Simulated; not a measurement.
# O6Cr2, PBE0: a self-consistent calculation at fixed positions

Program: an electronic-structure code (development build), plane waves with its own PAW datasets. The cell is strained, with displaced atoms. It was generated, and needn't be a real material.

## Input

Lengths are in Å, energies in eV and positions fractional. Keys for the starting density, mixing and convergence are left out.

```yaml
crystal:
  lattice:
    - [2.43443933, 4.38217834, 0.01860585]
    - [2.4455856, -4.38841644, -0.00858783]
    - [-0.01201367, -0.01825094, -5.88365289]
  atoms:
    - { symbol: O, position: [0.12725061, 0.44722779, 0.75149356] }
    - { symbol: O, position: [0.45630641, 0.14665407, 0.25333942] }
    - { symbol: Cr, position: [0.90018475, 0.1003895, 0.74671927] }
    - { symbol: Cr, position: [0.08649176, 0.86815838, 0.25628466] }
    - { symbol: O, position: [0.86991908, 0.87283737, 0.99555403] }
    - { symbol: O, position: [0.84807796, 0.88054952, 0.50703314] }
    - { symbol: O, position: [0.66813175, 0.2074602, 0.7489022] }
    - { symbol: O, position: [0.21214146, 0.65564043, 0.25239034] }
kpoints:
  mp_grid: { grid: [3, 3, 2], shift: [0, 0, 0] }
magnetization:
  spin_polarized: false
scf:
  occupations: { method: fermi_dirac }
hamiltonian:
  pseudopotentials: { kind: paw }
  xc: pbe0
basis:
  ecutwfc: 420
```

## Result

The hybrid ran on the mesh above. Its free energy and density were then corrected to a 4×4×3 mesh, by adding the change that a PBE run showed between the two meshes.

- Free energy: -10148.4761 eV per cell, -1268.5595 eV per atom (its zero depends on the PAW datasets)
- Valence electrons: 64
- k-points at the start of the run: 10
- Spin: not polarised

Electrons near each atom are the smooth valence density's integral over a sphere (radii in Å: O 0.95, Cr 1.40). The spheres may overlap, only waves up to 11 Å⁻¹ are summed, and the values aren't ionic charges.

| Atom | Electrons |
|---|---|
| O 1 | 5.85 |
| O 2 | 5.59 |
| Cr 3 | 17.20 |
| Cr 4 | 15.98 |
| O 5 | 5.67 |
| O 6 | 5.72 |
| O 7 | 5.80 |
| O 8 | 5.79 |

Long-wave Fourier components of the smooth valence density, as its integral over the cell times exp(-iG·r), in electrons:

| h k l | d, Å | Re | Im |
|---|---|---|---|
| 0 0 1 | 5.883 | -0.88 | 0.50 |
| 1 -1 0 | 4.385 | 1.93 | 1.30 |
| 0 1 0 | 4.269 | 20.3 | 2.36 |
| 1 0 0 | 4.260 | 21.9 | 3.25 |
| 1 -1 -1 | 3.526 | 25.3 | -1.59 |
| 1 -1 1 | 3.506 | -25.1 | 0.35 |
| 1 0 -1 | 3.461 | 18.0 | -4.56 |
| 0 1 -1 | 3.456 | -19.8 | 2.06 |
| 0 1 1 | 3.454 | 18.4 | -1.95 |
| 1 0 1 | 3.439 | -17.6 | 3.94 |
| 0 0 2 | 2.942 | -26.5 | 0.50 |
| 1 -2 0 | 2.511 | 4.01 | -12.2 |
| 2 -1 0 | 2.505 | 3.57 | 14.9 |
| 1 -1 -2 | 2.450 | 12.8 | 1.01 |

This state isn't known to be the ground state.
